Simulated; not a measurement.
# P2EuNi2, PBE: a self-consistent calculation at fixed positions

Program: an electronic-structure code (development build), plane waves with its own PAW datasets. The cell is a crystal's, with a point defect. It was generated, and needn't be a real material.

## Input

Lengths are in Å, energies in eV and positions fractional. Keys for the starting density, mixing and convergence are left out.

```yaml
crystal:
  lattice:
    - [-0.125383, 4.239743, 0.168452]
    - [3.944541, -0.125383, 0.120918]
    - [1.764204, 1.854657, -4.631192]
  atoms:
    - { symbol: P, position: [0.361264, 0.360116, 0.251438] }
    - { symbol: P, position: [0.61774, 0.642906, 0.755121] }
    - { symbol: Eu, position: [0.748939, 0.251956, 0.492677] }
    - { symbol: Ni, position: [0.243544, 0.748634, 0.491585] }
    - { symbol: Ni, position: [0.989011, 0.007133, 0.001318] }
kpoints:
  mp_grid: { grid: [5, 5, 4], shift: [0.5, 0.5, 0.0] }
magnetization:
  spin_polarized: false
scf:
  occupations: { method: fermi_dirac }
  lower_state_search: "off"
hamiltonian:
  pseudopotentials: { kind: paw }
  xc: pbe
basis:
  ecutwfc: 420
```

## Result

- Free energy: -21949.6312 eV per cell, -4389.9262 eV per atom (its zero depends on the PAW datasets)
- Energy extrapolated to zero smearing: -21949.2983 eV per cell
- Valence electrons: 63
- k-points at the start of the run: 51
- Spin: not polarised

Electrons near each atom are the smooth valence density's integral over a sphere (radii in Å: P 1.39, Eu 1.40, Ni 1.38). The spheres may overlap, only waves up to 11 Å⁻¹ are summed, and the values aren't ionic charges.

| Atom | Electrons |
|---|---|
| P 1 | 5.02 |
| P 2 | 5.01 |
| Eu 3 | 15.57 |
| Ni 4 | 17.88 |
| Ni 5 | 17.09 |

Long-wave Fourier components of the smooth valence density, as the integral over the cell of the density times exp(-iG·r), in electrons:

| h k l | d, Å | Re | Im |
|---|---|---|---|
| 0 0 1 | 4.757 | -13.2 | -1.58 |
| 1 0 0 | 3.987 | 11.8 | -2.38 |
| 1 0 1 | 3.743 | 10.3 | 4.06 |
| 0 1 0 | 3.721 | 11.3 | 2.76 |
| 0 1 1 | 3.554 | 11.4 | -4.17 |
| 1 -1 0 | 2.976 | -6.20 | 1.21 |
| 1 1 1 | 2.789 | -5.91 | -1.41 |
| 1 0 -1 | 2.646 | 14.5 | 5.40 |
| 0 1 -1 | 2.551 | 14.3 | -4.78 |
| 1 -1 -1 | 2.535 | 32.9 | 1.07 |
| 1 1 0 | 2.521 | 32.4 | 0.86 |
| 1 -1 1 | 2.511 | 32.3 | 2.87 |
| 1 0 2 | 2.438 | 14.6 | -3.67 |
| 0 1 2 | 2.394 | 12.4 | 3.61 |

This state isn't known to be the ground state. Spin polarisation was switched off, and a magnetic state may lie much lower.
